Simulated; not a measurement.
# Li4Au2Sn2Se8, r2SCAN: a self-consistent calculation at fixed positions

Program: an electronic-structure code (development build), plane waves with its own PAW datasets. The cell is a known structure type with other elements put in, then strained and with its atoms displaced. It was generated, and needn't be a real material.

## Input

Lengths are in Å, energies in eV and positions fractional. Keys for the starting density, mixing and convergence are left out.

```yaml
crystal:
  lattice:
    - [6.737129, 0.025529, -0.052148]
    - [0.026848, 7.103995, -0.028748]
    - [-0.072248, -0.034064, 8.373967]
  atoms:
    - { symbol: Li, position: [0.422745, 0.154559, 0.353635] }
    - { symbol: Li, position: [0.870793, 0.841128, 0.847305] }
    - { symbol: Li, position: [0.396093, 0.689332, 0.079934] }
    - { symbol: Li, position: [0.901747, 0.359415, 0.60957] }
    - { symbol: Au, position: [0.377054, 0.66658, 0.624913] }
    - { symbol: Au, position: [0.875444, 0.308884, 0.117327] }
    - { symbol: Sn, position: [0.856173, 0.80554, 0.343315] }
    - { symbol: Sn, position: [0.388825, 0.19841, 0.870351] }
    - { symbol: Se, position: [0.509439, 0.832838, 0.357842] }
    - { symbol: Se, position: [0.998302, 0.181948, 0.869848] }
    - { symbol: Se, position: [0.502874, 0.347708, 0.599665] }
    - { symbol: Se, position: [0.993202, 0.642515, 0.100909] }
    - { symbol: Se, position: [0.488762, 0.823161, 0.843064] }
    - { symbol: Se, position: [0.978479, 0.151243, 0.370305] }
    - { symbol: Se, position: [0.002765, 0.687098, 0.609459] }
    - { symbol: Se, position: [0.446114, 0.33271, 0.107906] }
kpoints:
  mp_grid: { grid: [3, 3, 2], shift: [0.5, 0.0, 0.0] }
magnetization:
  spin_polarized: false
scf:
  occupations: { method: cold, width: 0.0121 }
  lower_state_search: "off"
hamiltonian:
  pseudopotentials: { kind: paw }
  xc: r2scan
basis:
  ecutwfc: 500
```

## Result

- Free energy: -83057.6363 eV per cell, -5191.1023 eV per atom (its zero depends on the PAW datasets)
- Energy extrapolated to zero smearing: -83057.6360 eV per cell
- Valence electrons: 206
- k-points at the start of the run: 10
- Spin: not polarised

Electrons near each atom are the smooth valence density's integral over a sphere (radii in Å: Li 1.40, Au 1.40, Sn 1.40, Se 1.40). The spheres may overlap, only waves up to 11 Å⁻¹ are summed, and the values aren't ionic charges.

| Atom | Electrons |
|---|---|
| Li 1 | 2.83 |
| Li 2 | 2.76 |
| Li 3 | 2.81 |
| Li 4 | 2.77 |
| Au 5 | 18.08 |
| Au 6 | 17.91 |
| Sn 7 | 12.38 |
| Sn 8 | 12.36 |
| Se 9 | 15.22 |
| Se 10 | 15.13 |
| Se 11 | 15.10 |
| Se 12 | 15.10 |
| Se 13 | 15.28 |
| Se 14 | 15.07 |
| Se 15 | 15.12 |
| Se 16 | 15.29 |

Long-wave Fourier components of the smooth valence density, as its integral over the cell times exp(-iG·r), in electrons:

| h k l | d, Å | Re | Im |
|---|---|---|---|
| 0 0 1 | 8.373 | 1.32 | 0.60 |
| 0 1 0 | 7.104 | -8.58 | 0.06 |
| 1 0 0 | 6.736 | -1.59 | 0.18 |
| 0 1 -1 | 5.438 | 4.61 | -28.1 |
| 0 1 1 | 5.396 | -9.28 | -35.0 |
| 1 0 -1 | 5.291 | -16.0 | 22.9 |
| 1 0 1 | 5.207 | 32.6 | -22.1 |
| 1 1 0 | 4.906 | 4.41 | -2.71 |
| 1 -1 0 | 4.870 | -1.22 | 12.9 |
| 1 1 -1 | 4.266 | -14.5 | -16.8 |
| 1 -1 -1 | 4.221 | -7.82 | -5.84 |
| 1 1 1 | 4.201 | -13.7 | -0.06 |
| 1 -1 1 | 4.198 | -9.26 | -6.13 |
| 0 0 2 | 4.186 | 0.93 | -9.35 |

This state isn't known to be the ground state.
